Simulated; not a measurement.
# Hg4Br4S4Cu4, PBEsol: a self-consistent calculation at fixed positions

Program: an electronic-structure code (development build), plane waves with its own PAW datasets. The cell is strained, with displaced atoms. It was generated, and needn't be a real material.

## Input

Lengths are in Å, energies in eV and positions fractional. Keys for the starting density, mixing and convergence are left out.

```yaml
crystal:
  lattice:
    - [9.679825, -0.062424, -0.082116]
    - [-0.057277, 9.088631, 0.128463]
    - [-0.033949, 0.057882, 4.253712]
  atoms:
    - { symbol: Hg, position: [0.245792, 0.217804, 0.486879] }
    - { symbol: Hg, position: [0.757097, 0.79125, 0.502327] }
    - { symbol: Br, position: [0.239006, 0.978912, 0.961467] }
    - { symbol: Br, position: [0.755313, 0.022694, 0.008732] }
    - { symbol: Hg, position: [0.506931, 0.500873, 0.476435] }
    - { symbol: Hg, position: [0.001858, 0.512344, 0.472629] }
    - { symbol: S, position: [0.487197, 0.231152, 0.491141] }
    - { symbol: S, position: [0.520889, 0.764461, 0.490567] }
    - { symbol: S, position: [0.993992, 0.749541, 0.516959] }
    - { symbol: S, position: [0.002643, 0.237418, 0.516039] }
    - { symbol: Br, position: [0.242306, 0.518896, 0.008618] }
    - { symbol: Br, position: [0.735795, 0.468909, 0.00254] }
    - { symbol: Cu, position: [0.577665, 0.203345, 0.008947] }
    - { symbol: Cu, position: [0.415562, 0.798387, 0.009189] }
    - { symbol: Cu, position: [0.078859, 0.794987, 0.998237] }
    - { symbol: Cu, position: [0.918651, 0.200495, 0.004185] }
kpoints:
  mp_grid: { grid: [2, 2, 4], shift: [0.5, 0.0, 0.0] }
magnetization:
  spin_polarized: false
scf:
  occupations: { method: gaussian, width: 0.0528 }
  lower_state_search: "off"
hamiltonian:
  pseudopotentials: { kind: paw }
  xc: pbesol
basis:
  ecutwfc: 420
```

## Result

- Free energy: -95516.0631 eV per cell, -5969.7539 eV per atom (its zero depends on the PAW datasets)
- Energy extrapolated to zero smearing: -95516.0631 eV per cell
- Valence electrons: 208
- k-points at the start of the run: 8
- Spin: not polarised

Electrons near each atom are the smooth valence density's integral over a sphere (radii in Å: Hg 1.40, Br 1.40, S 1.32, Cu 1.40). The spheres may overlap, only waves up to 11 Å⁻¹ are summed, and the values aren't ionic charges.

| Atom | Electrons |
|---|---|
| Hg 1 | 18.67 |
| Hg 2 | 18.71 |
| Br 3 | 6.21 |
| Br 4 | 6.22 |
| Hg 5 | 18.58 |
| Hg 6 | 18.73 |
| S 7 | 5.44 |
| S 8 | 5.47 |
| S 9 | 5.68 |
| S 10 | 5.42 |
| Br 11 | 6.01 |
| Br 12 | 6.01 |
| Cu 13 | 18.52 |
| Cu 14 | 18.43 |
| Cu 15 | 18.63 |
| Cu 16 | 18.66 |

Long-wave Fourier components of the smooth valence density, as its integral over the cell times exp(-iG·r), in electrons:

| h k l | d, Å | Re | Im |
|---|---|---|---|
| 1 0 0 | 9.678 | 1.91 | 0.54 |
| 0 1 0 | 9.085 | -5.90 | 0.87 |
| 1 -1 0 | 6.665 | 0.11 | -1.91 |
| 1 1 0 | 6.583 | 0.89 | 2.93 |
| 2 0 0 | 4.839 | 33.2 | -2.15 |
| 0 2 0 | 4.543 | -50.2 | -1.80 |
| 2 -1 0 | 4.293 | -25.7 | 2.45 |
| 0 0 1 | 4.252 | 6.28 | -7.24 |
| 2 1 0 | 4.249 | -27.6 | 4.75 |
| 1 -2 0 | 4.132 | -4.88 | 4.50 |
| 1 2 0 | 4.093 | 2.59 | -2.04 |
| 1 0 -1 | 3.916 | -0.57 | -3.29 |
| 0 1 1 | 3.893 | 38.1 | 3.54 |
| 1 0 1 | 3.870 | -0.72 | 1.25 |

This state isn't known to be the ground state.
